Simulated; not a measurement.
# Gd4Ga4Co4, a composed functional: a self-consistent calculation at fixed positions

Program: an electronic-structure code (development build), plane waves with its own PAW datasets. The cell is disordered. It was generated, and needn't be a real material.

## Input

Lengths are in Å, energies in eV and positions fractional. Keys for the starting density, mixing and convergence are left out.

```yaml
crystal:
  lattice:
    - [5.692873, 0.730752, -0.339297]
    - [-0.450254, 5.579004, 0.26388]
    - [-0.328144, 0.816938, 7.290089]
  atoms:
    - { symbol: Gd, position: [0.345982, 0.782944, 0.14515] }
    - { symbol: Gd, position: [0.624667, 0.273719, 0.129147] }
    - { symbol: Gd, position: [0.468127, 0.3962, 0.517655] }
    - { symbol: Gd, position: [0.004936, 0.035764, 0.466837] }
    - { symbol: Ga, position: [0.854833, 0.188995, 0.783856] }
    - { symbol: Ga, position: [0.469808, 0.655566, 0.812203] }
    - { symbol: Ga, position: [0.866984, 0.871476, 0.038852] }
    - { symbol: Ga, position: [0.021498, 0.487797, 0.998159] }
    - { symbol: Co, position: [0.821278, 0.633442, 0.331465] }
    - { symbol: Co, position: [0.300155, 0.056885, 0.789465] }
    - { symbol: Co, position: [0.85171, 0.616186, 0.685335] }
    - { symbol: Co, position: [0.507915, 0.900324, 0.491268] }
kpoints:
  mp_grid: { grid: [3, 3, 3], shift: [0.5, 0.0, 0.5] }
magnetization:
  spin_polarized: false
scf:
  occupations: { method: fermi_dirac, width: 0.0308 }
  lower_state_search: standard
hamiltonian:
  pseudopotentials: { kind: paw }
  xc: { exchange: r2scan, correlation: pbe }
basis:
  ecutwfc: 500
```

## Result

- Free energy: -73026.4076 eV per cell, -6085.5340 eV per atom (its zero depends on the PAW datasets)
- Energy extrapolated to zero smearing: -73026.3833 eV per cell
- Valence electrons: 192
- k-points at the start of the run: 14
- Spin: not polarised

Electrons near each atom are the smooth valence density's integral over a sphere (radii in Å: Gd 1.40, Ga 1.40, Co 1.39). The spheres may overlap, only waves up to 11 Å⁻¹ are summed, and the values aren't ionic charges.

| Atom | Electrons |
|---|---|
| Gd 1 | 16.04 |
| Gd 2 | 16.03 |
| Gd 3 | 16.01 |
| Gd 4 | 15.93 |
| Ga 5 | 12.26 |
| Ga 6 | 12.24 |
| Ga 7 | 12.37 |
| Ga 8 | 12.20 |
| Co 9 | 16.59 |
| Co 10 | 16.49 |
| Co 11 | 16.66 |
| Co 12 | 16.60 |

Long-wave Fourier components of the smooth valence density, as its integral over the cell times exp(-iG·r), in electrons:

| h k l | d, Å | Re | Im |
|---|---|---|---|
| 0 0 1 | 7.213 | -6.24 | 9.72 |
| 1 0 0 | 5.717 | -8.47 | 21.3 |
| 0 1 0 | 5.520 | 3.06 | 19.3 |
| 0 1 1 | 4.783 | 4.29 | 2.11 |
| 1 0 -1 | 4.708 | 2.49 | -8.09 |
| 1 0 1 | 4.282 | 18.7 | -2.49 |
| 1 1 0 | 4.095 | -1.81 | -20.5 |
| 0 1 -1 | 4.070 | -16.4 | -4.16 |
| 1 -1 0 | 3.858 | -0.16 | -20.0 |
| 1 -1 -1 | 3.692 | -22.6 | -0.14 |
| 1 1 1 | 3.646 | 25.3 | 0.81 |
| 0 0 2 | 3.606 | 6.87 | -5.09 |
| 1 1 -1 | 3.482 | -9.49 | 15.8 |
| 0 1 2 | 3.278 | 8.41 | 4.23 |

This state isn't known to be the ground state.
